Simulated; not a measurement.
# TlBr, r2SCAN: a self-consistent calculation at fixed positions

Program: an electronic-structure code (development build), plane waves with its own PAW datasets. The cell is a known structure type with other elements put in, then strained and with its atoms displaced. It was generated, and needn't be a real material.

## Input

Lengths are in Å, energies in eV and positions fractional. Keys for the starting density, mixing and convergence are left out.

```yaml
crystal:
  lattice:
    - [4.075111, -0.01375, 0.029509]
    - [-0.01375, 4.035385, -0.072395]
    - [0.029509, -0.072395, 3.951682]
  atoms:
    - { symbol: Tl, position: [0.978902, 0.990119, 0.988264] }
    - { symbol: Br, position: [0.437444, 0.551637, 0.541822] }
kpoints:
  mp_grid: { grid: [5, 5, 5], shift: [0.5, 0.5, 0.5] }
magnetization:
  spin_polarized: false
scf:
  occupations: { method: fermi_dirac }
  lower_state_search: "off"
hamiltonian:
  pseudopotentials: { kind: paw }
  xc: r2scan
basis:
  ecutwfc: 500
```

## Result

- Free energy: -14253.3550 eV per cell, -7126.6775 eV per atom (its zero depends on the PAW datasets)
- Energy extrapolated to zero smearing: -14253.3550 eV per cell
- Valence electrons: 20
- k-points at the start of the run: 63
- Spin: not polarised

Electrons near each atom are the smooth valence density's integral over a sphere (radii in Å: Tl 1.40, Br 1.40). The spheres may overlap, only waves up to 11 Å⁻¹ are summed, and the values aren't ionic charges.

| Atom | Electrons |
|---|---|
| Tl 1 | 11.13 |
| Br 2 | 6.07 |

Long-wave Fourier components of the smooth valence density, as the integral over the cell of the density times exp(-iG·r), in electrons:

| h k l | d, Å | Re | Im |
|---|---|---|---|
| 1 0 0 | 4.075 | 4.74 | -0.51 |
| 0 1 0 | 4.033 | 4.69 | 1.93 |
| 0 0 1 | 3.949 | 4.57 | 1.74 |
| 1 -1 0 | 2.876 | 8.59 | 2.25 |
| 0 1 -1 | 2.874 | 9.27 | -0.24 |
| 1 1 0 | 2.857 | 9.07 | 1.45 |
| 1 0 1 | 2.857 | 9.03 | 1.68 |
| 1 0 -1 | 2.816 | 8.45 | 1.96 |
| 0 1 1 | 2.772 | 8.32 | -0.53 |
| 1 -1 1 | 2.366 | 3.75 | 0.08 |
| 1 1 -1 | 2.332 | 3.66 | 0.14 |
| 1 1 1 | 2.298 | 3.43 | 1.57 |
| 1 -1 -1 | 2.286 | 4.16 | -1.12 |
| 2 0 0 | 2.037 | 4.43 | 1.63 |

This state isn't known to be the ground state.
